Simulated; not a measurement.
# La2Ni2Mg4, r2SCAN: a self-consistent calculation at fixed positions

Program: an electronic-structure code (development build), plane waves with its own PAW datasets. The cell is strained, with displaced atoms. It was generated, and needn't be a real material.

## Input

Lengths are in Å, energies in eV and positions fractional. Keys for the starting density, mixing and convergence are left out.

```yaml
crystal:
  lattice:
    - [4.169461, 0.014935, -0.126025]
    - [2.066528, -5.130286, -0.204786]
    - [0.24927, -0.230075, -8.494672]
  atoms:
    - { symbol: La, position: [0.420375, 0.136572, 0.733592] }
    - { symbol: La, position: [0.557423, 0.88786, 0.240265] }
    - { symbol: Ni, position: [0.70412, 0.557897, 0.739125] }
    - { symbol: Ni, position: [0.22822, 0.458039, 0.244753] }
    - { symbol: Mg, position: [0.122547, 0.657223, 0.957086] }
    - { symbol: Mg, position: [0.828321, 0.330189, 0.446364] }
    - { symbol: Mg, position: [0.830892, 0.295995, 0.063754] }
    - { symbol: Mg, position: [0.16936, 0.695924, 0.555312] }
kpoints:
  mp_grid: { grid: [5, 4, 2], shift: [0.0, 0.0, 0.5] }
magnetization:
  spin_polarized: false
scf:
  occupations: { method: fermi_dirac, width: 0.106 }
  lower_state_search: "off"
hamiltonian:
  pseudopotentials: { kind: paw }
  xc: r2scan
basis:
  ecutwfc: 500
```

## Result

- Free energy: -31926.7509 eV per cell, -3990.8439 eV per atom (its zero depends on the PAW datasets)
- Energy extrapolated to zero smearing: -31926.6613 eV per cell
- Valence electrons: 98
- k-points at the start of the run: 20
- Spin: not polarised

Electrons near each atom are the smooth valence density's integral over a sphere (radii in Å: La 1.40, Ni 1.38, Mg 1.40). The spheres may overlap, only waves up to 11 Å⁻¹ are summed, and the values aren't ionic charges.

| Atom | Electrons |
|---|---|
| La 1 | 8.20 |
| La 2 | 8.22 |
| Ni 3 | 17.53 |
| Ni 4 | 17.58 |
| Mg 5 | 8.99 |
| Mg 6 | 9.03 |
| Mg 7 | 9.00 |
| Mg 8 | 9.02 |

Long-wave Fourier components of the smooth valence density, as its integral over the cell times exp(-iG·r), in electrons:

| h k l | d, Å | Re | Im |
|---|---|---|---|
| 0 0 1 | 8.474 | -1.00 | -1.14 |
| 0 1 0 | 5.132 | -34.8 | 0.25 |
| 0 1 1 | 4.501 | -10.3 | -1.02 |
| 0 1 -1 | 4.286 | 10.8 | -0.76 |
| 0 0 2 | 4.237 | -18.1 | -7.06 |
| 1 0 0 | 3.871 | 4.57 | 0.24 |
| 1 1 0 | 3.846 | -1.15 | 0.31 |
| 1 1 1 | 3.606 | 14.2 | 7.44 |
| 1 0 1 | 3.569 | -13.6 | -5.96 |
| 1 0 -1 | 3.476 | 18.2 | 5.62 |
| 1 1 -1 | 3.406 | -18.6 | 0.73 |
| 0 1 2 | 3.359 | 11.3 | 0.26 |
| 0 1 -2 | 3.182 | 10.7 | -0.75 |
| 1 1 2 | 2.962 | 23.6 | 0.98 |

This state isn't known to be the ground state.
